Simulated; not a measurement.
# H2O2YC2, PBE: a self-consistent calculation at fixed positions

Program: an electronic-structure code (development build), plane waves with its own PAW datasets. The cell is a known structure type with other elements put in, then strained and with its atoms displaced. It was generated, and needn't be a real material.

## Input

Lengths are in Å, energies in eV and positions fractional. Keys for the starting density, mixing and convergence are left out.

```yaml
crystal:
  lattice:
    - [2.886094, 0.092887, -0.020006]
    - [-1.362599, 2.440459, -0.0295]
    - [-0.21038, -0.479661, 30.375194]
  atoms:
    - { symbol: H, position: [0.690295, 0.323574, 0.386662] }
    - { symbol: O, position: [0.652683, 0.368632, 0.417939] }
    - { symbol: "Y", position: [0.015732, 0.003564, 0.459036] }
    - { symbol: O, position: [0.346753, 0.676455, 0.499529] }
    - { symbol: H, position: [0.349583, 0.686458, 0.533757] }
    - { symbol: C, position: [0.061199, 0.042063, 0.615089] }
    - { symbol: C, position: [0.649031, 0.305251, 0.615612] }
kpoints:
  mp_grid: { grid: [7, 7, 1], shift: [0.0, 0.0, 0.5] }
magnetization:
  spin_polarized: false
scf:
  occupations: { method: fermi_dirac }
  lower_state_search: "off"
hamiltonian:
  pseudopotentials: { kind: paw }
  xc: pbe
basis:
  ecutwfc: 420
```

## Result

- Free energy: -5513.9437 eV per cell, -787.7062 eV per atom (its zero depends on the PAW datasets)
- Energy extrapolated to zero smearing: -5513.9114 eV per cell
- Valence electrons: 33
- k-points at the start of the run: 25
- Spin: not polarised

Electrons near each atom are the smooth valence density's integral over a sphere (radii in Å: H 0.66, O 0.95, Y 1.40, C 1.06). The spheres may overlap, only waves up to 11 Å⁻¹ are summed, and the values aren't ionic charges.

| Atom | Electrons |
|---|---|
| H 1 | 1.03 |
| O 2 | 6.06 |
| Y 3 | 10.24 |
| O 4 | 6.02 |
| H 5 | 0.86 |
| C 6 | 3.82 |
| C 7 | 3.82 |

Long-wave Fourier components of the smooth valence density, as its integral over the cell times exp(-iG·r), in electrons:

| h k l | d, Å | Re | Im |
|---|---|---|---|
| 0 0 1 | 30.362 | -29.4 | -0.89 |
| 0 0 2 | 15.181 | 20.2 | 3.14 |
| 0 0 3 | 10.121 | -9.22 | -7.00 |
| 0 0 4 | 7.590 | 0.68 | 11.3 |
| 0 0 5 | 6.072 | 3.07 | -13.9 |
| 0 0 6 | 5.060 | -2.20 | 13.3 |
| 0 0 7 | 4.337 | -1.14 | -9.30 |
| 0 0 8 | 3.795 | 4.31 | 3.50 |
| 0 0 9 | 3.374 | -5.56 | 1.81 |
| 0 0 10 | 3.036 | 4.64 | -4.74 |
| 0 0 11 | 2.760 | -2.52 | 4.62 |
| 1 0 0 | 2.564 | 0.01 | 0.43 |
| 1 0 -1 | 2.561 | -1.35 | -0.22 |
| 1 0 1 | 2.550 | 1.25 | 0.77 |

This state isn't known to be the ground state.
